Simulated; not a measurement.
# LaHg, PBEsol: a self-consistent calculation at fixed positions

Program: an electronic-structure code (development build), plane waves with its own PAW datasets. The cell is a known structure type with other elements put in, at an estimated volume. It was generated, and needn't be a real material.

## Input

Lengths are in Å, energies in eV and positions fractional. Keys for the starting density, mixing and convergence are left out.

```yaml
crystal:
  lattice:
    - [3.851054, 0.0, 0.0]
    - [0.0, 3.851054, 0.0]
    - [0.0, 0.0, 3.851054]
  atoms:
    - { symbol: La, position: [0.5, 0.5, 0.5] }
    - { symbol: Hg, position: [0.0, 0.0, 0.0] }
kpoints:
  mp_grid: { grid: [5, 5, 5], shift: [0.0, 0.0, 0.0] }
magnetization:
  spin_polarized: false
scf:
  occupations: { method: fermi_dirac }
  lower_state_search: "off"
hamiltonian:
  pseudopotentials: { kind: paw }
  xc: pbesol
basis:
  ecutwfc: 420
```

## Result

- Free energy: -19830.4298 eV per cell, -9915.2149 eV per atom (its zero depends on the PAW datasets)
- Energy extrapolated to zero smearing: -19830.3992 eV per cell
- Valence electrons: 31
- k-points at the start of the run: 10
- Spin: not polarised

Electrons near each atom are the smooth valence density's integral over a sphere (radii in Å: La 1.40, Hg 1.40). The spheres may overlap, only waves up to 11 Å⁻¹ are summed, and the values aren't ionic charges.

| Atom | Electrons |
|---|---|
| La 1 | 8.20 |
| Hg 2 | 18.66 |

Long-wave Fourier components of the smooth valence density, as its integral over the cell times exp(-iG·r), in electrons:

| h k l | d, Å | Re | Im |
|---|---|---|---|
| 0 0 1 | 3.851 | 9.22 | 0.00 |
| 0 1 0 | 3.851 | 9.22 | 0.00 |
| 1 0 0 | 3.851 | 9.22 | 0.00 |
| 0 1 1 | 2.723 | 14.7 | 0.00 |
| 0 1 -1 | 2.723 | 14.7 | 0.00 |
| 1 0 1 | 2.723 | 14.7 | 0.00 |
| 1 0 -1 | 2.723 | 14.7 | 0.00 |
| 1 1 0 | 2.723 | 14.7 | 0.00 |
| 1 -1 0 | 2.723 | 14.7 | 0.00 |
| 1 1 1 | 2.223 | 6.86 | 0.00 |
| 1 1 -1 | 2.223 | 6.86 | 0.00 |
| 1 -1 1 | 2.223 | 6.86 | 0.00 |
| 1 -1 -1 | 2.223 | 6.86 | 0.00 |
| 0 0 2 | 1.925 | 8.44 | 0.00 |

This state isn't known to be the ground state.
